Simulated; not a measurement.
# Zn5Eu, HSE06: a self-consistent calculation at fixed positions

Program: an electronic-structure code (development build), plane waves with its own PAW datasets. The cell is strained, with displaced atoms. It was generated, and needn't be a real material.

## Input

Lengths are in Å, energies in eV and positions fractional. Keys for the starting density, mixing and convergence are left out.

```yaml
crystal:
  lattice:
    - [2.868269, 4.80955, -0.084259]
    - [-2.605021, 4.657563, -0.099704]
    - [0.012261, -0.084312, 4.273204]
  atoms:
    - { symbol: Zn, position: [0.334431, 0.339939, 0.993944], spin: 0.0 }
    - { symbol: Zn, position: [0.647177, 0.680565, 0.994787], spin: 0.0 }
    - { symbol: Eu, position: [0.003171, 0.996743, 0.993426], spin: 7.0 }
    - { symbol: Zn, position: [0.487075, 0.494705, 0.496304], spin: 0.0 }
    - { symbol: Zn, position: [0.480281, 0.022018, 0.47697], spin: 0.0 }
    - { symbol: Zn, position: [0.017295, 0.494236, 0.500303], spin: 0.0 }
kpoints:
  mp_grid: { grid: [2, 2, 3], shift: [0, 0, 0] }
magnetization:
  spin_polarized: true
scf:
  occupations: { method: cold, width: 0.0459 }
hamiltonian:
  pseudopotentials: { kind: paw }
  xc: hse06
basis:
  ecutwfc: 420
```

## Result

The hybrid ran on the mesh above. Its free energy and density were then corrected to a 4×4×4 mesh, by adding the change that a PBE run showed between the two meshes.

- Free energy: -25364.7605 eV per cell, -4227.4601 eV per atom (its zero depends on the PAW datasets)
- Valence electrons: 77
- k-points at the start of the run: 8
- Spin: collinear
- Total spin moment of the cell: about 7.1 μB

Electrons near each atom are the smooth valence density's integral over a sphere (radii in Å: Zn 1.40, Eu 1.40). The spheres may overlap, only waves up to 11 Å⁻¹ are summed, and the values aren't ionic charges. The spin moments are the program's own, from other spheres that don't overlap.

| Atom | Electrons | Spin moment, μB |
|---|---|---|
| Zn 1 | 11.45 | 0.00 |
| Zn 2 | 11.26 | 0.00 |
| Eu 3 | 14.87 | 6.86 |
| Zn 4 | 11.37 | -0.01 |
| Zn 5 | 11.41 | -0.01 |
| Zn 6 | 11.28 | -0.01 |

Long-wave Fourier components of the smooth valence density, as its integral over the cell times exp(-iG·r), in electrons:

| h k l | d, Å | Re | Im |
|---|---|---|---|
| 1 0 0 | 4.851 | -8.39 | -4.17 |
| 1 1 0 | 4.725 | -6.60 | 2.13 |
| 0 1 0 | 4.622 | -6.97 | -1.21 |
| 0 0 1 | 4.271 | 2.59 | -0.43 |
| 1 1 -1 | 3.232 | 11.0 | -2.90 |
| 1 0 -1 | 3.227 | 9.40 | 0.40 |
| 1 0 1 | 3.184 | 9.09 | 3.52 |
| 0 1 -1 | 3.177 | 10.9 | 3.50 |
| 1 1 1 | 3.108 | 10.6 | -0.51 |
| 0 1 1 | 3.098 | 10.4 | 1.59 |
| 2 1 0 | 2.798 | 17.4 | 1.42 |
| 1 -1 0 | 2.733 | 17.1 | 1.05 |
| 1 2 0 | 2.666 | 16.8 | -1.19 |
| 2 0 0 | 2.425 | 23.9 | 0.44 |

This state isn't known to be the ground state.
